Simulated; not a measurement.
# RbZn4As3, r2SCAN: a self-consistent calculation at fixed positions

Program: an electronic-structure code (development build), plane waves with its own PAW datasets. The cell matches entry 4326074 of the Crystallography Open Database, at 1.000 times its volume per atom.

## Input

Lengths are in Å, energies in eV and positions fractional. Keys for the starting density, mixing and convergence are left out.

```yaml
crystal:
  lattice:
    - [4.171598, 0.0, 0.0]
    - [0.0, 4.171598, 0.0]
    - [0.0, 0.0, 10.355492]
  atoms:
    - { symbol: Rb, position: [0.0, 0.0, 0.5] }
    - { symbol: Zn, position: [0.0, 0.5, 0.15912] }
    - { symbol: Zn, position: [0.5, 0.0, 0.15912] }
    - { symbol: Zn, position: [0.0, 0.5, 0.84088] }
    - { symbol: Zn, position: [0.5, 0.0, 0.84088] }
    - { symbol: As, position: [0.5, 0.5, 0.29233] }
    - { symbol: As, position: [0.5, 0.5, 0.70767] }
    - { symbol: As, position: [0.0, 0.0, 0.0] }
kpoints:
  mp_grid: { grid: [4, 4, 2], shift: [0.5, 0.5, 0.5] }
magnetization:
  spin_polarized: false
scf:
  occupations: { method: fermi_dirac }
  lower_state_search: "off"
hamiltonian:
  pseudopotentials: { kind: paw }
  xc: r2scan
basis:
  ecutwfc: 500
```

## Result

- Free energy: -31177.7549 eV per cell, -3897.2194 eV per atom (its zero depends on the PAW datasets)
- Energy extrapolated to zero smearing: -31177.7549 eV per cell
- Valence electrons: 102
- k-points at the start of the run: 3
- Spin: not polarised

Electrons near each atom are the smooth valence density's integral over a sphere (radii in Å: Rb 1.40, Zn 1.40, As 1.40). The spheres may overlap, only waves up to 11 Å⁻¹ are summed, and the values aren't ionic charges.

| Atom | Electrons |
|---|---|
| Rb 1 | 7.47 |
| Zn 2 | 11.27 |
| Zn 3 | 11.27 |
| Zn 4 | 11.27 |
| Zn 5 | 11.27 |
| As 6 | 14.24 |
| As 7 | 14.24 |
| As 8 | 14.32 |

Long-wave Fourier components of the smooth valence density, as its integral over the cell times exp(-iG·r), in electrons:

| h k l | d, Å | Re | Im |
|---|---|---|---|
| 0 0 1 | 10.355 | 23.5 | 0.00 |
| 0 0 2 | 5.178 | -20.2 | 0.00 |
| 0 1 0 | 4.172 | -6.45 | 0.00 |
| 1 0 0 | 4.172 | -6.45 | 0.00 |
| 0 1 1 | 3.869 | 12.4 | 0.00 |
| 0 1 -1 | 3.869 | 12.4 | 0.00 |
| 1 0 1 | 3.869 | 12.4 | 0.00 |
| 1 0 -1 | 3.869 | 12.4 | 0.00 |
| 0 0 3 | 3.452 | -13.8 | 0.00 |
| 0 1 2 | 3.248 | 33.5 | 0.00 |
| 0 1 -2 | 3.248 | 33.5 | 0.00 |
| 1 0 2 | 3.248 | 33.5 | 0.00 |
| 1 0 -2 | 3.248 | 33.5 | 0.00 |
| 1 1 0 | 2.950 | 0.68 | 0.00 |

This state isn't known to be the ground state.
